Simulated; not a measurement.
# Sc2F6, a composed functional: a self-consistent calculation at fixed positions

Program: an electronic-structure code (development build), plane waves with its own PAW datasets. The cell is a known structure type with other elements put in, then strained and with its atoms displaced. It was generated, and needn't be a real material.

## Input

Lengths are in Å, energies in eV and positions fractional. Keys for the starting density, mixing and convergence are left out.

```yaml
crystal:
  lattice:
    - [5.14932, 0.026418, 0.010396]
    - [-2.551781, 4.455833, -0.003543]
    - [-0.005586, -2.977581, 4.798781]
  atoms:
    - { symbol: Sc, position: [0.282264, 0.595339, 0.963512] }
    - { symbol: Sc, position: [0.568177, 0.267405, 0.949418] }
    - { symbol: F, position: [0.699878, 0.165603, 0.240907] }
    - { symbol: F, position: [0.074814, 0.760552, 0.204201] }
    - { symbol: F, position: [0.39758, 0.4847, 0.266169] }
    - { symbol: F, position: [0.251582, 0.769898, 0.733904] }
    - { symbol: F, position: [0.95642, 0.169457, 0.735145] }
    - { symbol: F, position: [0.625289, 0.564796, 0.769399] }
kpoints:
  mp_grid: { grid: [4, 5, 4], shift: [0.0, 0.0, 0.0] }
magnetization:
  spin_polarized: false
scf:
  occupations: { method: tetrahedron }
  lower_state_search: "off"
hamiltonian:
  pseudopotentials: { kind: paw }
  xc: { exchange: r2scan, correlation: pbesol }
basis:
  ecutwfc: 500
```

## Result

- Free energy: -9168.1696 eV per cell, -1146.0212 eV per atom (its zero depends on the PAW datasets)
- Valence electrons: 64
- k-points at the start of the run: 42
- Spin: not polarised

Electrons near each atom are the smooth valence density's integral over a sphere (radii in Å: Sc 1.40, F 0.96). The spheres may overlap, only waves up to 11 Å⁻¹ are summed, and the values aren't ionic charges.

| Atom | Electrons |
|---|---|
| Sc 1 | 10.80 |
| Sc 2 | 9.70 |
| F 3 | 6.72 |
| F 4 | 6.77 |
| F 5 | 6.72 |
| F 6 | 6.81 |
| F 7 | 6.82 |
| F 8 | 6.74 |

Long-wave Fourier components of the smooth valence density, as its integral over the cell times exp(-iG·r), in electrons:

| h k l | d, Å | Re | Im |
|---|---|---|---|
| 0 0 1 | 4.800 | 16.9 | 4.42 |
| 1 0 0 | 4.284 | -8.42 | -5.15 |
| 0 1 -1 | 4.267 | -5.29 | -0.20 |
| 1 -1 0 | 4.241 | -7.59 | 1.77 |
| 0 1 0 | 3.798 | -11.4 | 0.29 |
| 1 0 -1 | 3.798 | -7.19 | -3.88 |
| 1 -1 1 | 3.786 | -8.59 | 0.26 |
| 1 0 1 | 2.812 | -5.28 | -1.90 |
| 0 1 -2 | 2.803 | -5.23 | 2.21 |
| 1 -1 -1 | 2.792 | -1.43 | -4.66 |
| 1 1 -1 | 2.590 | -11.5 | 6.53 |
| 2 -1 0 | 2.575 | 1.18 | 6.89 |
| 1 -2 1 | 2.567 | -3.08 | 0.88 |
| 0 1 1 | 2.422 | -6.37 | -1.29 |

This state isn't known to be the ground state.
